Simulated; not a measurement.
# Ir2Bi2Ba, PBE0: a self-consistent calculation at fixed positions

Program: an electronic-structure code (development build), plane waves with its own PAW datasets. The cell is a known structure type with other elements put in, at an estimated volume. It was generated, and needn't be a real material.

## Input

Lengths are in Å, energies in eV and positions fractional. Keys for the starting density, mixing and convergence are left out.

```yaml
crystal:
  lattice:
    - [0.0, 4.69085, 0.0]
    - [4.69085, 0.0, 0.0]
    - [2.345425, 2.345425, -6.79905]
  atoms:
    - { symbol: Ir, position: [0.75, 0.25, 0.5] }
    - { symbol: Ir, position: [0.25, 0.75, 0.5] }
    - { symbol: Bi, position: [0.375, 0.375, 0.25] }
    - { symbol: Bi, position: [0.625, 0.625, 0.75] }
    - { symbol: Ba, position: [0.0, 0.0, 0.0] }
kpoints:
  mp_grid: { grid: [2, 2, 2], shift: [0, 0, 0] }
magnetization:
  spin_polarized: false
scf:
  occupations: { method: fermi_dirac }
hamiltonian:
  pseudopotentials: { kind: paw }
  xc: pbe0
basis:
  ecutwfc: 420
```

## Result

The hybrid ran on the mesh above. Its free energy and density were then corrected to a 4×4×3 mesh, by adding the change that a PBE run showed between the two meshes.

- Free energy: -54615.8624 eV per cell, -10923.1725 eV per atom (its zero depends on the PAW datasets)
- Valence electrons: 74
- k-points at the start of the run: 4
- Spin: not polarised

Electrons near each atom are the smooth valence density's integral over a sphere (radii in Å: Ir 1.40, Bi 1.40, Ba 1.40). The spheres may overlap, only waves up to 11 Å⁻¹ are summed, and the values aren't ionic charges.

| Atom | Electrons |
|---|---|
| Ir 1 | 15.63 |
| Ir 2 | 15.63 |
| Bi 3 | 12.84 |
| Bi 4 | 12.84 |
| Ba 5 | 7.32 |

Long-wave Fourier components of the smooth valence density, as its integral over the cell times exp(-iG·r), in electrons:

| h k l | d, Å | Re | Im |
|---|---|---|---|
| 0 0 1 | 6.799 | -22.9 | 0.00 |
| 0 1 0 | 4.434 | -9.61 | 0.00 |
| 0 1 1 | 4.434 | -9.61 | 0.00 |
| 1 0 0 | 4.434 | -9.61 | 0.00 |
| 1 0 1 | 4.434 | -9.61 | 0.00 |
| 0 0 2 | 3.400 | 8.35 | 0.00 |
| 1 1 1 | 3.317 | -0.38 | 0.00 |
| 1 -1 0 | 3.317 | -0.39 | 0.00 |
| 0 1 2 | 3.260 | 15.9 | 0.00 |
| 0 1 -1 | 3.260 | 15.9 | 0.00 |
| 1 0 2 | 3.260 | 15.9 | 0.00 |
| 1 0 -1 | 3.260 | 15.9 | 0.00 |
| 1 1 0 | 2.981 | 23.1 | 0.00 |
| 1 1 2 | 2.981 | 23.1 | 0.00 |

This state isn't known to be the ground state.
